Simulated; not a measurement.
# Al2Ag2Cs4, r2SCAN: a self-consistent calculation at fixed positions

Program: an electronic-structure code (development build), plane waves with its own PAW datasets. The cell is a known structure type with other elements put in, at an estimated volume. It was generated, and needn't be a real material.

## Input

Lengths are in Å, energies in eV and positions fractional. Keys for the starting density, mixing and convergence are left out.

```yaml
crystal:
  lattice:
    - [0.0, 6.806629, 0.0]
    - [6.806629, 0.0, 0.0]
    - [3.403315, 3.403315, -6.394729]
  atoms:
    - { symbol: Al, position: [0.5, 0.5, 0.0] }
    - { symbol: Al, position: [0.25, 0.75, 0.5] }
    - { symbol: Ag, position: [0.0, 0.0, 0.0] }
    - { symbol: Ag, position: [0.75, 0.25, 0.5] }
    - { symbol: Cs, position: [0.375, 0.385, 0.75] }
    - { symbol: Cs, position: [0.615, 0.125, 0.25] }
    - { symbol: Cs, position: [0.875, 0.865, 0.75] }
    - { symbol: Cs, position: [0.135, 0.625, 0.25] }
kpoints:
  mp_grid: { grid: [3, 3, 3], shift: [0.0, 0.0, 0.5] }
magnetization:
  spin_polarized: false
scf:
  occupations: { method: fermi_dirac, width: 0.0292 }
  lower_state_search: "off"
hamiltonian:
  pseudopotentials: { kind: paw }
  xc: r2scan
basis:
  ecutwfc: 500
```

## Result

- Free energy: -39018.7228 eV per cell, -4877.3403 eV per atom (its zero depends on the PAW datasets)
- Energy extrapolated to zero smearing: -39018.7113 eV per cell
- Valence electrons: 80
- k-points at the start of the run: 6
- Spin: not polarised

Electrons near each atom are the smooth valence density's integral over a sphere (radii in Å: Al 1.40, Ag 1.40, Cs 1.40). The spheres may overlap, only waves up to 11 Å⁻¹ are summed, and the values aren't ionic charges.

| Atom | Electrons |
|---|---|
| Al 1 | 1.99 |
| Al 2 | 1.99 |
| Ag 3 | 18.17 |
| Ag 4 | 18.17 |
| Cs 5 | 6.79 |
| Cs 6 | 6.79 |
| Cs 7 | 6.79 |
| Cs 8 | 6.79 |

Long-wave Fourier components of the smooth valence density, as its integral over the cell times exp(-iG·r), in electrons:

| h k l | d, Å | Re | Im |
|---|---|---|---|
| 0 1 0 | 6.009 | 14.5 | -14.5 |
| 0 1 1 | 6.009 | 14.5 | 14.5 |
| 1 0 0 | 6.009 | 14.5 | 14.5 |
| 1 0 1 | 6.009 | 14.5 | -14.5 |
| 1 1 0 | 3.845 | 31.8 | 17.4 |
| 1 1 2 | 3.845 | 31.8 | -17.4 |
| 1 -1 1 | 3.845 | 31.8 | 17.4 |
| 1 -1 -1 | 3.845 | 31.8 | -17.4 |
| 0 1 -1 | 3.613 | 13.7 | 13.7 |
| 1 0 -1 | 3.613 | 13.7 | -13.7 |
| 0 1 2 | 3.613 | 13.7 | -13.7 |
| 1 0 2 | 3.613 | 13.7 | 13.7 |
| 0 2 1 | 3.403 | 14.2 | 0.00 |
| 2 0 1 | 3.403 | 14.2 | 0.00 |

This state isn't known to be the ground state.
